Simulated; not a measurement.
# Cs2Br6YNa, PBE: a self-consistent calculation at fixed positions

Program: an electronic-structure code (development build), plane waves with its own PAW datasets. The cell is a crystal's, with a point defect. It was generated, and needn't be a real material.

## Input

Lengths are in Å, energies in eV and positions fractional. Keys for the starting density, mixing and convergence are left out.

```yaml
crystal:
  lattice:
    - [0.009743, 5.682151, 5.742334]
    - [5.724798, 0.03336, 5.718717]
    - [5.740629, 5.674365, 0.017528]
  atoms:
    - { symbol: Cs, position: [0.501747, 0.500652, 0.502372] }
    - { symbol: Br, position: [0.745881, 0.242722, 0.248762] }
    - { symbol: Br, position: [0.247334, 0.758164, 0.23862] }
    - { symbol: Br, position: [0.245261, 0.747359, 0.76858] }
    - { symbol: Br, position: [0.762433, 0.250523, 0.756942] }
    - { symbol: Br, position: [0.255349, 0.249268, 0.746236] }
    - { symbol: Br, position: [0.749472, 0.756922, 0.251321] }
    - { symbol: "Y", position: [0.004751, 0.004464, 0.993943] }
    - { symbol: Na, position: [0.243683, 0.247429, 0.251094] }
    - { symbol: Cs, position: [0.765155, 0.732887, 0.751507] }
kpoints:
  mp_grid: { grid: [3, 3, 3], shift: [0.5, 0.0, 0.0] }
magnetization:
  spin_polarized: false
scf:
  occupations: { method: fermi_dirac }
  lower_state_search: "off"
hamiltonian:
  pseudopotentials: { kind: paw }
  xc: pbe
basis:
  ecutwfc: 420
```

## Result

- Free energy: -33390.4419 eV per cell, -3339.0442 eV per atom (its zero depends on the PAW datasets)
- Energy extrapolated to zero smearing: -33390.4419 eV per cell
- Valence electrons: 80
- k-points at the start of the run: 14
- Spin: not polarised

Electrons near each atom are the smooth valence density's integral over a sphere (radii in Å: Cs 1.40, Br 1.40, Y 1.40, Na 1.40). The spheres may overlap, only waves up to 11 Å⁻¹ are summed, and the values aren't ionic charges.

| Atom | Electrons |
|---|---|
| Cs 1 | 6.91 |
| Br 2 | 6.14 |
| Br 3 | 6.16 |
| Br 4 | 6.15 |
| Br 5 | 6.17 |
| Br 6 | 6.16 |
| Br 7 | 6.14 |
| Y 8 | 8.81 |
| Na 9 | 8.01 |
| Cs 10 | 6.67 |

Long-wave Fourier components of the smooth valence density, as its integral over the cell times exp(-iG·r), in electrons:

| h k l | d, Å | Re | Im |
|---|---|---|---|
| 1 1 1 | 6.609 | 3.73 | 1.09 |
| 1 0 0 | 6.594 | 3.31 | -1.34 |
| 0 0 1 | 6.582 | 3.22 | -0.76 |
| 0 1 0 | 6.558 | 2.12 | -1.39 |
| 0 1 1 | 5.728 | 12.1 | -0.76 |
| 1 1 0 | 5.722 | 11.9 | -0.70 |
| 1 0 1 | 5.661 | 12.0 | 0.11 |
| 1 0 -1 | 4.050 | 14.7 | -1.44 |
| 1 2 1 | 4.046 | 14.7 | -0.04 |
| 2 1 1 | 4.039 | 14.7 | 0.97 |
| 1 1 2 | 4.036 | 14.9 | 0.71 |
| 1 -1 0 | 4.018 | 14.6 | -0.72 |
| 0 1 -1 | 4.010 | 14.6 | 1.65 |
| 1 2 2 | 3.455 | 2.28 | -2.98 |

This state isn't known to be the ground state.
